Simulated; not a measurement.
# PrRbO2, a composed functional: a self-consistent calculation at fixed positions

Program: an electronic-structure code (development build), plane waves with its own PAW datasets. The cell is a crystal's, with a point defect. It was generated, and needn't be a real material.

## Input

Lengths are in Å, energies in eV and positions fractional. Keys for the starting density, mixing and convergence are left out.

```yaml
crystal:
  lattice:
    - [1.812237, 3.165077, 0.014906]
    - [-1.803105, 3.159804, -0.000639]
    - [0.024845, -2.093516, 6.587406]
  atoms:
    - { symbol: Pr, position: [0.510992, 0.500274, 0.497815] }
    - { symbol: Rb, position: [0.997787, 0.996774, 0.999838] }
    - { symbol: O, position: [0.217892, 0.215821, 0.665047] }
    - { symbol: O, position: [0.777673, 0.784405, 0.336465] }
kpoints:
  mp_grid: { grid: [4, 4, 2], shift: [0, 0, 0] }
magnetization:
  spin_polarized: false
scf:
  occupations: { method: cold, width: 0.1844 }
hamiltonian:
  pseudopotentials: { kind: paw }
  xc:
    exchange: pbe
    correlation: pbe
    exx: { coeff: 0.34, omega: 0.21 }
basis:
  ecutwfc: 420
```

## Result

The hybrid ran on the mesh above. Its free energy and density were then corrected to a 6×6×3 mesh, by adding the change that a PBE run showed between the two meshes.

- Free energy: -11348.0010 eV per cell, -2837.0002 eV per atom (its zero depends on the PAW datasets)
- Valence electrons: 34
- k-points at the start of the run: 20
- Spin: not polarised

Electrons near each atom are the smooth valence density's integral over a sphere (radii in Å: Pr 1.40, Rb 1.40, O 0.95). The spheres may overlap, only waves up to 11 Å⁻¹ are summed, and the values aren't ionic charges.

| Atom | Electrons |
|---|---|
| Pr 1 | 10.53 |
| Rb 2 | 7.48 |
| O 3 | 5.71 |
| O 4 | 5.72 |

Long-wave Fourier components of the smooth valence density, as its integral over the cell times exp(-iG·r), in electrons:

| h k l | d, Å | Re | Im |
|---|---|---|---|
| 0 0 1 | 6.592 | -9.26 | -0.10 |
| 0 0 2 | 3.296 | 6.28 | 0.23 |
| 1 1 -1 | 3.121 | -0.23 | 0.67 |
| 1 0 0 | 3.108 | 0.28 | 0.49 |
| 0 1 0 | 3.094 | 0.53 | 0.10 |
| 1 1 0 | 3.016 | 1.29 | -0.37 |
| 0 1 -1 | 2.993 | 0.99 | -0.04 |
| 1 0 -1 | 2.987 | 1.05 | -0.57 |
| 1 0 1 | 2.664 | 14.6 | -0.14 |
| 1 1 -2 | 2.659 | 14.8 | -0.19 |
| 0 1 1 | 2.641 | 14.3 | 0.10 |
| 1 1 1 | 2.475 | 5.28 | 0.40 |
| 0 1 -2 | 2.463 | 4.87 | 0.23 |
| 1 0 -2 | 2.449 | 5.00 | 0.57 |

A later search on this cell and these settings reached a state 48 meV per atom lower, so the state above isn't the ground state.
